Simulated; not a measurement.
# AuCl, PBE: a self-consistent calculation at fixed positions

Program: an electronic-structure code (development build), plane waves with its own PAW datasets. The cell is a known structure type with other elements put in, at an estimated volume. It was generated, and needn't be a real material.

## Input

Lengths are in Å, energies in eV and positions fractional. Keys for the starting density, mixing and convergence are left out.

```yaml
crystal:
  lattice:
    - [0.0, 2.73108, 2.73108]
    - [2.73108, 0.0, 2.73108]
    - [2.73108, 2.73108, 0.0]
  atoms:
    - { symbol: Au, position: [0.5, 0.5, 0.5] }
    - { symbol: Cl, position: [0.0, 0.0, 0.0] }
kpoints:
  mp_grid: { grid: [6, 6, 6], shift: [0.0, 0.0, 0.0] }
magnetization:
  spin_polarized: false
scf:
  occupations: { method: gaussian, width: 0.0235 }
  lower_state_search: "off"
hamiltonian:
  pseudopotentials: { kind: paw }
  xc: pbe
basis:
  ecutwfc: 420
```

## Result

- Free energy: -14228.3522 eV per cell, -7114.1761 eV per atom (its zero depends on the PAW datasets)
- Energy extrapolated to zero smearing: -14228.3520 eV per cell
- Valence electrons: 26
- k-points at the start of the run: 16
- Spin: not polarised

Electrons near each atom are the smooth valence density's integral over a sphere (radii in Å: Au 1.40, Cl 1.28). The spheres may overlap, only waves up to 11 Å⁻¹ are summed, and the values aren't ionic charges.

| Atom | Electrons |
|---|---|
| Au 1 | 17.67 |
| Cl 2 | 6.18 |

Long-wave Fourier components of the smooth valence density, as the integral over the cell of the density times exp(-iG·r), in electrons:

| h k l | d, Å | Re | Im |
|---|---|---|---|
| 0 1 0 | 3.154 | -8.56 | 0.00 |
| 1 0 0 | 3.154 | -8.56 | 0.00 |
| 1 1 1 | 3.154 | -8.56 | 0.00 |
| 0 0 1 | 3.154 | -8.56 | 0.00 |
| 0 1 1 | 2.731 | 13.8 | 0.00 |
| 1 0 1 | 2.731 | 13.8 | 0.00 |
| 1 1 0 | 2.731 | 13.8 | 0.00 |
| 1 -1 0 | 1.931 | 7.94 | 0.00 |
| 1 2 1 | 1.931 | 7.94 | 0.00 |
| 2 1 1 | 1.931 | 7.94 | 0.00 |
| 0 1 -1 | 1.931 | 7.94 | 0.00 |
| 1 0 -1 | 1.931 | 7.94 | 0.00 |
| 1 1 2 | 1.931 | 7.94 | 0.00 |
| 1 -1 1 | 1.647 | -4.32 | 0.00 |

This state isn't known to be the ground state.
